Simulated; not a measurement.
# Na4S4C4N4, PBE: a self-consistent calculation at fixed positions

Program: an electronic-structure code (development build), plane waves with its own PAW datasets. The cell is a slab in vacuum. It was generated, and needn't be a real material.

## Input

Lengths are in Å, energies in eV and positions fractional. Keys for the starting density, mixing and convergence are left out.

```yaml
crystal:
  lattice:
    - [3.977091, 0.0, 0.0]
    - [0.645143, 13.872802, 0.0]
    - [0.0, 0.0, 21.37606267]
  atoms:
    - { symbol: Na, position: [0.293995, 0.688158, 0.4905581] }
    - { symbol: Na, position: [0.791962, 0.007908, 0.54550159] }
    - { symbol: Na, position: [0.2869, 0.210443, 0.52552648] }
    - { symbol: Na, position: [0.807012, 0.535764, 0.5735731] }
    - { symbol: S, position: [0.280396, 0.886592, 0.48544012] }
    - { symbol: S, position: [0.749691, 0.697823, 0.39764105] }
    - { symbol: S, position: [0.246873, 0.352204, 0.43181887] }
    - { symbol: S, position: [0.822577, 0.332968, 0.5798964] }
    - { symbol: C, position: [0.250705, 0.910573, 0.41281697] }
    - { symbol: C, position: [0.821385, 0.773725, 0.60052828] }
    - { symbol: C, position: [0.286452, 0.452209, 0.47042242] }
    - { symbol: C, position: [0.746943, 0.14304, 0.41535967] }
    - { symbol: "N", position: [0.307967, 0.089232, 0.60235895] }
    - { symbol: "N", position: [0.818102, 0.696971, 0.57011768] }
    - { symbol: "N", position: [0.299381, 0.525412, 0.49819027] }
    - { symbol: "N", position: [0.781378, 0.123078, 0.47215711] }
kpoints:
  mp_grid: { grid: [5, 2, 1], shift: [0.0, 0.5, 0.0] }
magnetization:
  spin_polarized: false
scf:
  occupations: { method: fermi_dirac, width: 0.0502 }
  lower_state_search: "off"
hamiltonian:
  pseudopotentials: { kind: paw }
  xc: pbe
efield:
  axis: 3
  dipole_correction: true
  amplitude: 0.023
basis:
  ecutwfc: 420
```

## Result

- Free energy: -12079.7189 eV per cell, -754.9824 eV per atom (its zero depends on the PAW datasets)
- Energy extrapolated to zero smearing: -12079.5542 eV per cell
- Valence electrons: 96
- k-points at the start of the run: 5
- Spin: not polarised

Electrons near each atom are the smooth valence density's integral over a sphere (radii in Å: Na 1.40, S 1.32, C 1.06, N 1.02). The spheres may overlap, only waves up to 11 Å⁻¹ are summed, and the values aren't ionic charges.

| Atom | Electrons |
|---|---|
| Na 1 | 8.37 |
| Na 2 | 8.32 |
| Na 3 | 8.34 |
| Na 4 | 8.30 |
| S 5 | 5.66 |
| S 6 | 4.84 |
| S 7 | 5.52 |
| S 8 | 4.90 |
| C 9 | 3.53 |
| C 10 | 4.13 |
| C 11 | 4.82 |
| C 12 | 4.09 |
| N 13 | 4.18 |
| N 14 | 5.16 |
| N 15 | 5.31 |
| N 16 | 5.15 |

Long-wave Fourier components of the smooth valence density, as its integral over the cell times exp(-iG·r), in electrons:

| h k l | d, Å | Re | Im |
|---|---|---|---|
| 0 0 1 | 21.376 | -87.4 | 5.34 |
| 0 1 0 | 13.873 | -0.88 | 1.80 |
| 0 1 1 | 11.637 | 2.20 | -1.79 |
| 0 1 -1 | 11.637 | -0.17 | -0.49 |
| 0 0 2 | 10.688 | 65.0 | -9.52 |
| 0 1 2 | 8.467 | -2.81 | 0.89 |
| 0 1 -2 | 8.467 | 0.32 | -1.64 |
| 0 0 3 | 7.125 | -36.9 | 11.6 |
| 0 2 0 | 6.936 | -2.04 | -13.5 |
| 0 2 1 | 6.598 | 4.22 | 15.4 |
| 0 2 -1 | 6.598 | -1.81 | 9.56 |
| 0 1 3 | 6.338 | 2.22 | 0.13 |
| 0 1 -3 | 6.338 | 0.21 | 3.28 |
| 0 2 2 | 5.819 | -4.94 | -14.9 |

This state isn't known to be the ground state.
